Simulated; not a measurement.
# PbRb2F6, PBE: a self-consistent calculation at fixed positions

Program: an electronic-structure code (development build), plane waves with its own PAW datasets. The cell is a known structure type with other elements put in, then strained and with its atoms displaced. It was generated, and needn't be a real material.

## Input

Lengths are in Å, energies in eV and positions fractional. Keys for the starting density, mixing and convergence are left out.

```yaml
crystal:
  lattice:
    - [3.038833, 5.503355, 0.125732]
    - [-2.872711, 5.407445, 0.025232]
    - [0.080677, 0.069967, 4.981862]
  atoms:
    - { symbol: Pb, position: [0.995694, 0.004749, 0.473862] }
    - { symbol: Rb, position: [0.673274, 0.660548, 0.18792] }
    - { symbol: Rb, position: [0.317007, 0.350571, 0.798992] }
    - { symbol: F, position: [0.137265, 0.187851, 0.273185] }
    - { symbol: F, position: [0.675103, 0.159053, 0.289558] }
    - { symbol: F, position: [0.15567, 0.685763, 0.253367] }
    - { symbol: F, position: [0.318003, 0.825925, 0.744627] }
    - { symbol: F, position: [0.836434, 0.859097, 0.72254] }
    - { symbol: F, position: [0.833036, 0.311273, 0.729815] }
kpoints:
  mp_grid: { grid: [4, 4, 4], shift: [0.0, 0.5, 0.0] }
magnetization:
  spin_polarized: false
scf:
  occupations: { method: gaussian, width: 0.2262 }
  lower_state_search: "off"
hamiltonian:
  pseudopotentials: { kind: paw }
  xc: pbe
basis:
  ecutwfc: 420
```

## Result

- Free energy: -23295.5326 eV per cell, -2588.3925 eV per atom (its zero depends on the PAW datasets)
- Energy extrapolated to zero smearing: -23295.5326 eV per cell
- Valence electrons: 74
- k-points at the start of the run: 32
- Spin: not polarised

Electrons near each atom are the smooth valence density's integral over a sphere (radii in Å: Pb 1.40, Rb 1.40, F 0.96). The spheres may overlap, only waves up to 11 Å⁻¹ are summed, and the values aren't ionic charges.

| Atom | Electrons |
|---|---|
| Pb 1 | 12.57 |
| Rb 2 | 7.45 |
| Rb 3 | 7.45 |
| F 4 | 6.71 |
| F 5 | 6.74 |
| F 6 | 6.73 |
| F 7 | 6.66 |
| F 8 | 6.71 |
| F 9 | 6.71 |

Long-wave Fourier components of the smooth valence density, as its integral over the cell times exp(-iG·r), in electrons:

| h k l | d, Å | Re | Im |
|---|---|---|---|
| 1 1 0 | 5.452 | 14.0 | 1.18 |
| 1 0 0 | 5.262 | 13.8 | 0.87 |
| 0 1 0 | 5.128 | 11.4 | -0.76 |
| 0 0 1 | 4.978 | -10.8 | -1.28 |
| 1 1 1 | 3.727 | -11.0 | -0.68 |
| 1 0 1 | 3.695 | -11.2 | -4.11 |
| 1 1 -1 | 3.628 | -11.1 | -1.59 |
| 0 1 -1 | 3.600 | -10.6 | 2.83 |
| 0 1 1 | 3.545 | -13.2 | 1.75 |
| 1 0 -1 | 3.543 | -10.2 | 0.40 |
| 2 1 0 | 3.139 | 5.58 | 0.10 |
| 1 2 0 | 3.054 | 5.44 | 2.45 |
| 1 -1 0 | 2.954 | 4.29 | 3.42 |
| 2 2 0 | 2.726 | -11.2 | 0.10 |

This state isn't known to be the ground state.
